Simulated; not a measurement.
# ClCu2O6As, PBE: a self-consistent calculation at fixed positions

Program: an electronic-structure code (development build), plane waves with its own PAW datasets. The system is an isolated atom, molecule or cluster in a periodic box.

## Input

Lengths are in Å, energies in eV and positions fractional. Keys for the starting density, mixing and convergence are left out.

```yaml
crystal:
  lattice:
    - [18.368776, 0.0, 0.0]
    - [0.0, 18.368776, 0.0]
    - [0.0, 0.0, 18.368776]
  atoms:
    - { symbol: Cl, position: [0.5, 0.5, 0.5] }
    - { symbol: Cu, position: [0.514210674, 0.5, 0.369240062], spin: 1 }
    - { symbol: O, position: [0.618771948, 0.5, 0.362888556] }
    - { symbol: As, position: [0.694296213, 0.5, 0.406457184] }
    - { symbol: O, position: [0.711368974, 0.426063653, 0.46113419] }
    - { symbol: O, position: [0.711368974, 0.573936347, 0.46113419] }
    - { symbol: Cu, position: [0.407641591, 0.409657445, 0.54389296], spin: 1 }
    - { symbol: O, position: [0.764825413, 0.5, 0.338969056] }
    - { symbol: O, position: [0.481079638, 0.393251237, 0.62665173] }
    - { symbol: O, position: [0.486363354, 0.606748763, 0.356374884] }
kpoints:
  mp_grid: { grid: [1, 1, 1], shift: [0.0, 0.0, 0.0] }
magnetization:
  spin_polarized: true
scf:
  occupations: { method: gaussian, width: 0.0336 }
hamiltonian:
  pseudopotentials: { kind: paw }
  xc: pbe
basis:
  ecutwfc: 420
```

## Result

- Free energy: -22570.8082 eV per cell, -2257.0808 eV per atom (its zero depends on the PAW datasets)
- Energy extrapolated to zero smearing: -22570.8081 eV per cell
- Valence electrons: 96
- k-points at the start of the run: 1
- Spin: collinear
- Total spin moment of the cell: about 6.0 μB

Electrons near each atom are the smooth valence density's integral over a sphere (radii in Å: Cl 1.28, Cu 1.40, O 0.95, As 1.40). The spheres may overlap, only waves up to 11 Å⁻¹ are summed, and the values aren't ionic charges. The spin moments are the program's own, from other spheres that don't overlap.

| Atom | Electrons | Spin moment, μB |
|---|---|---|
| Cl 1 | 6.09 | 0.14 |
| Cu 2 | 18.30 | 0.48 |
| O 3 | 5.82 | 0.14 |
| As 4 | 16.64 | -0.01 |
| O 5 | 5.50 | 0.53 |
| O 6 | 5.50 | 0.51 |
| Cu 7 | 17.97 | 0.27 |
| O 8 | 5.42 | 0.64 |
| O 9 | 5.18 | 1.21 |
| O 10 | 5.18 | 1.26 |

Long-wave Fourier components of the smooth valence density, as its integral over the cell times exp(-iG·r), in electrons:

| h k l | d, Å | Re | Im |
|---|---|---|---|
| 0 0 1 | 18.369 | -76.5 | -29.7 |
| 0 1 0 | 18.369 | -88.2 | -9.86 |
| 1 0 0 | 18.369 | -64.7 | 26.0 |
| 0 1 1 | 12.989 | 78.3 | 39.5 |
| 0 1 -1 | 12.989 | 61.6 | -20.0 |
| 1 0 1 | 12.989 | 73.9 | -3.24 |
| 1 0 -1 | 12.989 | 28.9 | -35.0 |
| 1 1 0 | 12.989 | 53.3 | -18.1 |
| 1 -1 0 | 12.989 | 64.2 | -34.5 |
| 1 1 1 | 10.605 | -70.7 | -7.05 |
| 1 1 -1 | 10.605 | -12.1 | 29.5 |
| 1 -1 1 | 10.605 | -65.5 | 13.2 |
| 1 -1 -1 | 10.605 | -38.1 | 41.6 |
| 0 0 2 | 9.184 | 31.5 | 37.9 |

This state isn't known to be the ground state.
